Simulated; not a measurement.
# GaFe3C, PBE: a self-consistent calculation at fixed positions

Program: an electronic-structure code (development build), plane waves with its own PAW datasets. The cell is a known structure type with other elements put in, then strained and with its atoms displaced. It was generated, and needn't be a real material.

## Input

Lengths are in Å, energies in eV and positions fractional. Keys for the starting density, mixing and convergence are left out.

```yaml
crystal:
  lattice:
    - [3.697081, -0.036545, -0.082306]
    - [-0.036545, 3.711801, 0.01688]
    - [-0.082306, 0.01688, 3.694927]
  atoms:
    - { symbol: Ga, position: [0.999018, 0.068723, 0.066266] }
    - { symbol: Fe, position: [0.989865, 0.452677, 0.496595] }
    - { symbol: Fe, position: [0.456844, 0.003533, 0.510755] }
    - { symbol: Fe, position: [0.470162, 0.501513, 0.981808] }
    - { symbol: C, position: [0.431097, 0.49135, 0.514006] }
kpoints:
  mp_grid: { grid: [5, 5, 5], shift: [0.0, 0.5, 0.5] }
magnetization:
  spin_polarized: false
scf:
  occupations: { method: gaussian, width: 0.0206 }
  lower_state_search: "off"
hamiltonian:
  pseudopotentials: { kind: paw }
  xc: pbe
basis:
  ecutwfc: 420
```

## Result

- Free energy: -17473.8280 eV per cell, -3494.7656 eV per atom (its zero depends on the PAW datasets)
- Energy extrapolated to zero smearing: -17473.8269 eV per cell
- Valence electrons: 65
- k-points at the start of the run: 63
- Spin: not polarised

Electrons near each atom are the smooth valence density's integral over a sphere (radii in Å: Ga 1.40, Fe 1.40, C 1.06). The spheres may overlap, only waves up to 11 Å⁻¹ are summed, and the values aren't ionic charges.

| Atom | Electrons |
|---|---|
| Ga 1 | 12.64 |
| Fe 2 | 17.06 |
| Fe 3 | 16.72 |
| Fe 4 | 16.74 |
| C 5 | 4.79 |

Long-wave Fourier components of the smooth valence density, as the integral over the cell of the density times exp(-iG·r), in electrons:

| h k l | d, Å | Re | Im |
|---|---|---|---|
| 0 1 0 | 3.711 | -5.82 | -8.32 |
| 1 0 0 | 3.694 | -4.50 | -6.13 |
| 0 0 1 | 3.692 | -6.35 | -1.78 |
| 1 0 -1 | 2.671 | -1.77 | 6.92 |
| 1 -1 0 | 2.644 | -0.56 | 5.85 |
| 0 1 1 | 2.629 | -3.46 | -3.26 |
| 0 1 -1 | 2.606 | -0.47 | 3.89 |
| 1 1 0 | 2.593 | -0.33 | -6.93 |
| 1 0 1 | 2.555 | -0.70 | -4.50 |
| 1 -1 -1 | 2.189 | 29.9 | 6.50 |
| 1 1 -1 | 2.148 | 32.0 | 5.42 |
| 1 -1 1 | 2.112 | 31.4 | 2.56 |
| 1 1 1 | 2.097 | 28.6 | 1.47 |
| 0 2 0 | 1.856 | 27.1 | -1.01 |

This state isn't known to be the ground state. Spin polarisation was switched off, and a magnetic state may lie much lower.
